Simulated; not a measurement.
# K2As2Sn2, a composed functional: a self-consistent calculation at fixed positions

Program: an electronic-structure code (development build), plane waves with its own PAW datasets. The cell is strained, with displaced atoms. It was generated, and needn't be a real material.

## Input

Lengths are in Å, energies in eV and positions fractional. Keys for the starting density, mixing and convergence are left out.

```yaml
crystal:
  lattice:
    - [4.228161, 0.074108, 0.043193]
    - [-2.049901, 3.474355, -0.065989]
    - [0.135215, -0.16047, 12.610313]
  atoms:
    - { symbol: K, position: [0.342114, 0.666309, 0.99883] }
    - { symbol: K, position: [0.66515, 0.354639, 0.491473] }
    - { symbol: As, position: [0.331984, 0.677163, 0.669993] }
    - { symbol: As, position: [0.71804, 0.342473, 0.180065] }
    - { symbol: Sn, position: [0.978462, 0.969273, 0.27728] }
    - { symbol: Sn, position: [0.989006, 0.958897, 0.778916] }
kpoints:
  mp_grid: { grid: [3, 4, 1], shift: [0, 0, 0] }
magnetization:
  spin_polarized: false
scf:
  occupations: { method: cold, width: 0.0162 }
hamiltonian:
  pseudopotentials: { kind: paw }
  xc:
    exchange: hjs_pbesol
    correlation: pbesol
    exx: { coeff: 0.234, omega: 0.167 }
basis:
  ecutwfc: 420
```

## Result

The hybrid ran on the mesh above. Its free energy and density were then corrected to a 5×5×2 mesh, by adding the change that a PBEsol run showed between the two meshes.

- Free energy: -24643.9474 eV per cell, -4107.3246 eV per atom (its zero depends on the PAW datasets)
- Valence electrons: 76
- k-points at the start of the run: 7
- Spin: not polarised

Electrons near each atom are the smooth valence density's integral over a sphere (radii in Å: K 1.40, As 1.40, Sn 1.40). The spheres may overlap, only waves up to 11 Å⁻¹ are summed, and the values aren't ionic charges.

| Atom | Electrons |
|---|---|
| K 1 | 7.85 |
| K 2 | 7.85 |
| As 3 | 14.04 |
| As 4 | 14.16 |
| Sn 5 | 12.29 |
| Sn 6 | 12.19 |

Long-wave Fourier components of the smooth valence density, as the integral over the cell of the density times exp(-iG·r), in electrons:

| h k l | d, Å | Re | Im |
|---|---|---|---|
| 0 0 1 | 12.605 | -0.69 | -0.83 |
| 0 0 2 | 6.303 | -23.5 | -12.6 |
| 0 0 3 | 4.202 | 0.18 | 1.50 |
| 1 0 0 | 3.679 | 4.89 | 3.31 |
| 1 -1 0 | 3.563 | -0.51 | -1.11 |
| 1 0 1 | 3.537 | 20.9 | -3.10 |
| 1 0 -1 | 3.527 | -17.7 | 2.16 |
| 0 1 0 | 3.509 | 0.65 | 5.12 |
| 1 -1 1 | 3.458 | -15.0 | 3.96 |
| 0 1 -1 | 3.403 | 18.2 | -0.44 |
| 1 -1 -1 | 3.401 | 13.4 | 0.75 |
| 0 1 1 | 3.358 | -17.2 | 1.97 |
| 1 0 2 | 3.185 | -18.2 | 8.54 |
| 1 0 -2 | 3.170 | -16.5 | -14.9 |

This state isn't known to be the ground state.
